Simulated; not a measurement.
# ZnTb, PBE: a self-consistent calculation at fixed positions

Program: an electronic-structure code (development build), plane waves with its own PAW datasets. The cell is strained, with displaced atoms. It was generated, and needn't be a real material.

## Input

Lengths are in Å, energies in eV and positions fractional. Keys for the starting density, mixing and convergence are left out.

```yaml
crystal:
  lattice:
    - [3.622682, -0.015568, 0.002911]
    - [-0.015568, 3.604001, -0.003161]
    - [0.002911, -0.003161, 3.613504]
  atoms:
    - { symbol: Zn, position: [0.504141, 0.557526, 0.525166], spin: 0.0 }
    - { symbol: Tb, position: [0.002474, 0.977598, 0.997778], spin: 6.0 }
kpoints:
  mp_grid: { grid: [5, 5, 5], shift: [0.5, 0.0, 0.5] }
magnetization:
  spin_polarized: true
scf:
  occupations: { method: fermi_dirac }
hamiltonian:
  pseudopotentials: { kind: paw }
  xc: pbe
basis:
  ecutwfc: 420
```

## Result

- Free energy: -13263.3825 eV per cell, -6631.6912 eV per atom (its zero depends on the PAW datasets)
- Energy extrapolated to zero smearing: -13263.2734 eV per cell
- Valence electrons: 31
- k-points at the start of the run: 63
- Spin: collinear
- Total spin moment of the cell: about 6.1 μB

Electrons near each atom are the smooth valence density's integral over a sphere (radii in Å: Zn 1.40, Tb 1.40). The spheres may overlap, only waves up to 11 Å⁻¹ are summed, and the values aren't ionic charges. The spin moments are the program's own, from other spheres that don't overlap.

| Atom | Electrons | Spin moment, μB |
|---|---|---|
| Zn 1 | 11.21 | 0.01 |
| Tb 2 | 16.75 | 5.87 |

Long-wave Fourier components of the smooth valence density, as its integral over the cell times exp(-iG·r), in electrons:

| h k l | d, Å | Re | Im |
|---|---|---|---|
| 1 0 0 | 3.623 | 3.80 | 0.04 |
| 0 0 1 | 3.614 | 3.90 | 1.66 |
| 0 1 0 | 3.604 | 4.25 | 5.15 |
| 1 -1 0 | 2.566 | 17.2 | 0.96 |
| 1 0 1 | 2.560 | 17.5 | -1.42 |
| 1 0 -1 | 2.556 | 17.6 | 0.71 |
| 0 1 -1 | 2.554 | 17.4 | -0.28 |
| 0 1 1 | 2.550 | 16.5 | -2.25 |
| 1 1 0 | 2.544 | 17.0 | -1.64 |
| 1 -1 1 | 2.095 | 1.68 | -2.32 |
| 1 -1 -1 | 2.090 | 2.32 | -4.48 |
| 1 1 -1 | 2.080 | 1.74 | 2.38 |
| 1 1 1 | 2.080 | 2.50 | 4.50 |
| 2 0 0 | 1.811 | 12.4 | -0.51 |

This state isn't known to be the ground state. An open f shell has many self-consistent states, and a run often ends in a higher one.
